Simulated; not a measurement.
# Ir2Mn2Y, a composed functional: a self-consistent calculation at fixed positions

Program: an electronic-structure code (development build), plane waves with its own PAW datasets. The cell is a known structure type with other elements put in, at an estimated volume. It was generated, and needn't be a real material.

## Input

Lengths are in Å, energies in eV and positions fractional. Keys for the starting density, mixing and convergence are left out.

```yaml
crystal:
  lattice:
    - [0.0, 3.89319, 0.0]
    - [3.89319, 0.0, 0.0]
    - [1.946595, 1.946595, -5.187448]
  atoms:
    - { symbol: Ir, position: [0.375, 0.375, 0.25] }
    - { symbol: Ir, position: [0.625, 0.625, 0.75] }
    - { symbol: Mn, position: [0.75, 0.25, 0.5] }
    - { symbol: Mn, position: [0.25, 0.75, 0.5] }
    - { symbol: "Y", position: [0.0, 0.0, 0.0] }
kpoints:
  mp_grid: { grid: [3, 3, 2], shift: [0, 0, 0] }
magnetization:
  spin_polarized: false
scf:
  occupations: { method: fermi_dirac, width: 0.0529 }
hamiltonian:
  pseudopotentials: { kind: paw }
  xc:
    exchange: pbe
    correlation: pbe
    exx: { coeff: 0.292, omega: 0.163 }
basis:
  ecutwfc: 420
```

## Result

The hybrid ran on the mesh above. Its free energy and density were then corrected to a 5×5×4 mesh, by adding the change that a PBE run showed between the two meshes.

- Free energy: -35517.5592 eV per cell, -7103.5118 eV per atom (its zero depends on the PAW datasets)
- Valence electrons: 75
- k-points at the start of the run: 8
- Spin: not polarised

Electrons near each atom are the smooth valence density's integral over a sphere (radii in Å: Ir 1.40, Mn 1.40, Y 1.40). The spheres may overlap, only waves up to 11 Å⁻¹ are summed, and the values aren't ionic charges.

| Atom | Electrons |
|---|---|
| Ir 1 | 16.44 |
| Ir 2 | 16.44 |
| Mn 3 | 15.34 |
| Mn 4 | 15.34 |
| Y 5 | 8.88 |

Long-wave Fourier components of the smooth valence density, as its integral over the cell times exp(-iG·r), in electrons:

| h k l | d, Å | Re | Im |
|---|---|---|---|
| 0 0 1 | 5.187 | -17.9 | 0.00 |
| 0 1 0 | 3.645 | -10.1 | 0.00 |
| 0 1 1 | 3.645 | -10.2 | 0.00 |
| 1 0 0 | 3.645 | -10.1 | 0.00 |
| 1 0 1 | 3.645 | -10.2 | 0.00 |
| 1 1 1 | 2.753 | 3.12 | 0.00 |
| 1 -1 0 | 2.753 | 3.14 | 0.00 |
| 0 0 2 | 2.594 | 6.23 | 0.00 |
| 0 1 2 | 2.586 | 16.2 | 0.00 |
| 0 1 -1 | 2.586 | 16.2 | 0.00 |
| 1 0 2 | 2.586 | 16.2 | 0.00 |
| 1 0 -1 | 2.586 | 16.2 | 0.00 |
| 1 1 0 | 2.432 | 21.7 | 0.00 |
| 1 1 2 | 2.432 | 21.8 | 0.00 |

This state isn't known to be the ground state.
